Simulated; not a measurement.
# I4In2Tl2, PBE: a self-consistent calculation at fixed positions

Program: an electronic-structure code (development build), plane waves with its own PAW datasets. The cell is a known structure type with other elements put in, then strained and with its atoms displaced. It was generated, and needn't be a real material.

## Input

Lengths are in Å, energies in eV and positions fractional. Keys for the starting density, mixing and convergence are left out.

```yaml
crystal:
  lattice:
    - [-4.53663, 4.461256, 3.722296]
    - [4.593372, -4.530202, 3.869969]
    - [4.519507, 4.513078, -3.803302]
  atoms:
    - { symbol: I, position: [0.689894, 0.148564, 0.836886] }
    - { symbol: I, position: [0.188161, 0.349417, 0.493692] }
    - { symbol: I, position: [0.35392, 0.857549, 0.158517] }
    - { symbol: I, position: [0.801252, 0.669633, 0.464648] }
    - { symbol: In, position: [0.255051, 0.267474, 0.995402] }
    - { symbol: In, position: [0.781766, 0.760814, 0.994481] }
    - { symbol: Tl, position: [0.769176, 0.244934, 0.495035] }
    - { symbol: Tl, position: [0.24926, 0.71916, 0.478703] }
kpoints:
  mp_grid: { grid: [3, 3, 3], shift: [0.5, 0.5, 0.0] }
magnetization:
  spin_polarized: false
scf:
  occupations: { method: fermi_dirac }
  lower_state_search: "off"
hamiltonian:
  pseudopotentials: { kind: paw }
  xc: pbe
basis:
  ecutwfc: 420
```

## Result

- Free energy: -64136.3227 eV per cell, -8017.0403 eV per atom (its zero depends on the PAW datasets)
- Energy extrapolated to zero smearing: -64136.2893 eV per cell
- Valence electrons: 120
- k-points at the start of the run: 14
- Spin: not polarised

Electrons near each atom are the smooth valence density's integral over a sphere (radii in Å: I 1.40, In 1.40, Tl 1.40). The spheres may overlap, only waves up to 11 Å⁻¹ are summed, and the values aren't ionic charges.

| Atom | Electrons |
|---|---|
| I 1 | 15.11 |
| I 2 | 15.20 |
| I 3 | 15.14 |
| I 4 | 15.08 |
| In 5 | 11.20 |
| In 6 | 11.19 |
| Tl 7 | 11.40 |
| Tl 8 | 11.41 |

Long-wave Fourier components of the smooth valence density, as its integral over the cell times exp(-iG·r), in electrons:

| h k l | d, Å | Re | Im |
|---|---|---|---|
| 1 -1 0 | 6.405 | -11.0 | 8.27 |
| 0 0 1 | 6.382 | -13.3 | -4.75 |
| 0 1 0 | 5.875 | 0.06 | 0.46 |
| 0 1 -1 | 5.848 | 3.19 | -2.17 |
| 1 0 -1 | 5.790 | 2.78 | -1.15 |
| 1 0 0 | 5.744 | -0.95 | 2.06 |
| 1 -1 -1 | 4.556 | 13.2 | -3.86 |
| 1 -1 1 | 4.487 | 3.93 | -3.71 |
| 1 1 -1 | 3.795 | 12.9 | -3.15 |
| 1 -2 0 | 3.618 | -40.3 | -2.49 |
| 1 -2 1 | 3.594 | 24.0 | 6.00 |
| 0 1 1 | 3.585 | 39.0 | 1.34 |
| 1 0 -2 | 3.570 | 35.2 | -6.68 |
| 0 1 -2 | 3.567 | -30.7 | 3.83 |

This state isn't known to be the ground state.
